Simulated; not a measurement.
# Sm2O2, r2SCAN: a self-consistent calculation at fixed positions

Program: an electronic-structure code (development build), plane waves with its own PAW datasets. The cell is a known structure type with other elements put in, at an estimated volume. It was generated, and needn't be a real material.

## Input

Lengths are in Å, energies in eV and positions fractional. Keys for the starting density, mixing and convergence are left out.

```yaml
crystal:
  lattice:
    - [2.62924465, 2.62924465, 0.0]
    - [-2.62924465, 2.62924465, 0.0]
    - [0.0, 0.0, 5.25848931]
  symmetry: { detect: false, time_reversal: true }
  atoms:
    - { symbol: Sm, position: [0.0, 0.0, 0.0], spin: 6.0 }
    - { symbol: Sm, position: [0.5, 0.5, 0.5], spin: 6.0 }
    - { symbol: O, position: [0.0, 0.0, 0.5] }
    - { symbol: O, position: [0.5, 0.5, 0.0] }
kpoints:
  mp_grid: { grid: [5, 5, 4], shift: [0.0, 0.0, 0.0] }
magnetization:
  spin_polarized: true
scf:
  occupations: { method: fermi_dirac }
hamiltonian:
  pseudopotentials: { kind: paw }
  xc: r2scan
basis:
  ecutwfc: 500
```

## Result

- Free energy: -17660.3946 eV per cell, -4415.0986 eV per atom (its zero depends on the PAW datasets)
- Energy extrapolated to zero smearing: -17660.3330 eV per cell
- Valence electrons: 44
- k-points at the start of the run: 51
- Spin: collinear
- Total spin moment of the cell: about 11.8 μB

Electrons near each atom are the smooth valence density's integral over a sphere (radii in Å: Sm 1.40, O 0.95). The spheres may overlap, only waves up to 11 Å⁻¹ are summed, and the values aren't ionic charges. The spin moments are the program's own, from other spheres that don't overlap.

| Atom | Electrons | Spin moment, μB |
|---|---|---|
| Sm 1 | 13.76 | 5.63 |
| Sm 2 | 13.76 | 5.63 |
| O 3 | 5.61 | -0.08 |
| O 4 | 5.61 | -0.08 |

Long-wave Fourier components of the smooth valence density, as its integral over the cell times exp(-iG·r), in electrons:

| h k l | d, Å | Re | Im |
|---|---|---|---|
| 0 1 1 | 3.036 | 8.61 | 0.00 |
| 0 1 -1 | 3.036 | 8.61 | 0.00 |
| 1 0 1 | 3.036 | 8.61 | 0.00 |
| 1 0 -1 | 3.036 | 8.61 | 0.00 |
| 0 0 2 | 2.629 | 23.7 | 0.00 |
| 1 1 0 | 2.629 | 23.7 | 0.00 |
| 1 -1 0 | 2.629 | 23.7 | 0.00 |
| 1 1 2 | 1.859 | 14.4 | 0.00 |
| 1 1 -2 | 1.859 | 14.4 | 0.00 |
| 1 -1 2 | 1.859 | 14.4 | 0.00 |
| 1 -1 -2 | 1.859 | 14.4 | 0.00 |
| 0 2 0 | 1.859 | 14.4 | 0.00 |
| 2 0 0 | 1.859 | 14.4 | 0.00 |
| 0 2 1 | 1.753 | 0.04 | 0.00 |

This state isn't known to be the ground state. An open f shell has many self-consistent states, and a run often ends in a higher one.
